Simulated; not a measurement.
# CoC4SnHg2, PBE: a self-consistent calculation at fixed positions

Program: an electronic-structure code (development build), plane waves with its own PAW datasets. The cell is a known structure type with other elements put in, then strained and with its atoms displaced. It was generated, and needn't be a real material.

## Input

Lengths are in Å, energies in eV and positions fractional. Keys for the starting density, mixing and convergence are left out.

```yaml
crystal:
  lattice:
    - [0.005171, 5.138508, -0.015604]
    - [5.024391, 0.005171, 0.023469]
    - [2.491355, 2.587415, -5.161428]
  atoms:
    - { symbol: Co, position: [0.998024, 0.003881, 0.007307] }
    - { symbol: C, position: [0.366952, 0.369909, 0.737933] }
    - { symbol: C, position: [0.639675, 0.104815, 0.265906] }
    - { symbol: C, position: [0.903461, 0.900846, 0.727747] }
    - { symbol: C, position: [0.097224, 0.642214, 0.267562] }
    - { symbol: Sn, position: [0.50944, 0.512317, 0.002891] }
    - { symbol: Hg, position: [0.762557, 0.271185, 0.47644] }
    - { symbol: Hg, position: [0.25719, 0.754541, 0.498155] }
kpoints:
  mp_grid: { grid: [4, 4, 4], shift: [0.5, 0.5, 0.0] }
magnetization:
  spin_polarized: false
scf:
  occupations: { method: fermi_dirac }
  lower_state_search: "off"
hamiltonian:
  pseudopotentials: { kind: paw }
  xc: pbe
basis:
  ecutwfc: 420
```

## Result

- Free energy: -39765.9713 eV per cell, -4970.7464 eV per atom (its zero depends on the PAW datasets)
- Energy extrapolated to zero smearing: -39765.8804 eV per cell
- Valence electrons: 87
- k-points at the start of the run: 32
- Spin: not polarised

Electrons near each atom are the smooth valence density's integral over a sphere (radii in Å: Co 1.39, C 1.06, Sn 1.40, Hg 1.40). The spheres may overlap, only waves up to 11 Å⁻¹ are summed, and the values aren't ionic charges.

| Atom | Electrons |
|---|---|
| Co 1 | 16.40 |
| C 2 | 3.46 |
| C 3 | 3.56 |
| C 4 | 3.48 |
| C 5 | 3.55 |
| Sn 6 | 12.20 |
| Hg 7 | 18.90 |
| Hg 8 | 18.89 |

Long-wave Fourier components of the smooth valence density, as its integral over the cell times exp(-iG·r), in electrons:

| h k l | d, Å | Re | Im |
|---|---|---|---|
| 0 0 1 | 5.165 | -8.38 | -3.56 |
| 1 0 1 | 4.612 | 6.58 | 0.14 |
| 1 0 0 | 4.590 | 5.65 | 0.85 |
| 0 1 0 | 4.535 | 3.35 | 0.66 |
| 0 1 1 | 4.502 | 4.33 | -0.32 |
| 1 1 1 | 3.596 | -5.42 | -0.62 |
| 1 -1 0 | 3.589 | -5.24 | -0.02 |
| 1 -1 1 | 2.962 | 44.5 | 11.2 |
| 1 1 0 | 2.954 | 44.8 | 4.22 |
| 1 1 2 | 2.948 | 44.2 | -11.2 |
| 1 -1 -1 | 2.932 | 44.6 | -8.98 |
| 1 0 2 | 2.869 | 0.91 | -0.71 |
| 0 1 -1 | 2.853 | 6.40 | 0.25 |
| 1 0 -1 | 2.853 | 1.37 | 1.32 |

This state isn't known to be the ground state.
